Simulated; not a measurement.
# As4W2Si4C2, a composed functional: a self-consistent calculation at fixed positions

Program: an electronic-structure code (development build), plane waves with its own PAW datasets. The cell is a known structure type with other elements put in, then strained and with its atoms displaced. It was generated, and needn't be a real material.

## Input

Lengths are in Å, energies in eV and positions fractional. Keys for the starting density, mixing and convergence are left out.

```yaml
crystal:
  lattice:
    - [6.559534, -0.109633, 0.025124]
    - [-0.109633, 6.388323, 0.116112]
    - [0.015093, 0.069755, 3.864581]
  atoms:
    - { symbol: As, position: [0.166997, 0.67717, 0.473441] }
    - { symbol: As, position: [0.335489, 0.187482, 0.510076] }
    - { symbol: As, position: [0.815935, 0.319188, 0.490117] }
    - { symbol: As, position: [0.692704, 0.814472, 0.495847] }
    - { symbol: W, position: [0.014773, 0.99326, 0.027834] }
    - { symbol: W, position: [0.490828, 0.500791, 0.994336] }
    - { symbol: Si, position: [0.371874, 0.883144, 0.008246] }
    - { symbol: Si, position: [0.125985, 0.379387, 0.957258] }
    - { symbol: Si, position: [0.615691, 0.109775, 0.016035] }
    - { symbol: Si, position: [0.895575, 0.649614, 0.971398] }
    - { symbol: C, position: [0.023438, 0.012633, 0.507138] }
    - { symbol: C, position: [0.506752, 0.509227, 0.492252] }
kpoints:
  mp_grid: { grid: [3, 3, 5], shift: [0.5, 0.0, 0.0] }
magnetization:
  spin_polarized: false
scf:
  occupations: { method: cold, width: 0.071 }
  lower_state_search: "off"
hamiltonian:
  pseudopotentials: { kind: paw }
  xc: { exchange: pbe, correlation: pbe }
basis:
  ecutwfc: 420
```

## Result

- Free energy: -43227.6003 eV per cell, -3602.3000 eV per atom (its zero depends on the PAW datasets)
- Energy extrapolated to zero smearing: -43227.6012 eV per cell
- Valence electrons: 112
- k-points at the start of the run: 23
- Spin: not polarised

Electrons near each atom are the smooth valence density's integral over a sphere (radii in Å: As 1.40, W 1.40, Si 1.40, C 1.06). The spheres may overlap, only waves up to 11 Å⁻¹ are summed, and the values aren't ionic charges.

| Atom | Electrons |
|---|---|
| As 1 | 14.16 |
| As 2 | 14.16 |
| As 3 | 13.99 |
| As 4 | 14.12 |
| W 5 | 13.31 |
| W 6 | 13.08 |
| Si 7 | 3.88 |
| Si 8 | 3.74 |
| Si 9 | 3.75 |
| Si 10 | 3.87 |
| C 11 | 4.09 |
| C 12 | 4.10 |

Long-wave Fourier components of the smooth valence density, as its integral over the cell times exp(-iG·r), in electrons:

| h k l | d, Å | Re | Im |
|---|---|---|---|
| 1 0 0 | 6.556 | 0.61 | -1.00 |
| 0 1 0 | 6.382 | -0.56 | 0.78 |
| 1 -1 0 | 4.653 | 14.2 | -3.40 |
| 1 1 0 | 4.497 | 12.5 | 2.98 |
| 0 0 1 | 3.863 | -25.6 | -2.97 |
| 0 1 1 | 3.359 | 3.05 | 0.07 |
| 1 0 1 | 3.341 | -0.41 | -4.95 |
| 1 0 -1 | 3.316 | -0.33 | -0.40 |
| 2 0 0 | 3.278 | -3.89 | -0.56 |
| 0 1 -1 | 3.252 | -0.85 | 1.78 |
| 0 2 0 | 3.191 | -6.74 | -0.11 |
| 1 -1 -1 | 3.002 | 14.0 | -0.18 |
| 1 1 1 | 2.977 | 16.1 | -4.68 |
| 2 -1 0 | 2.957 | -25.4 | -0.66 |

This state isn't known to be the ground state.
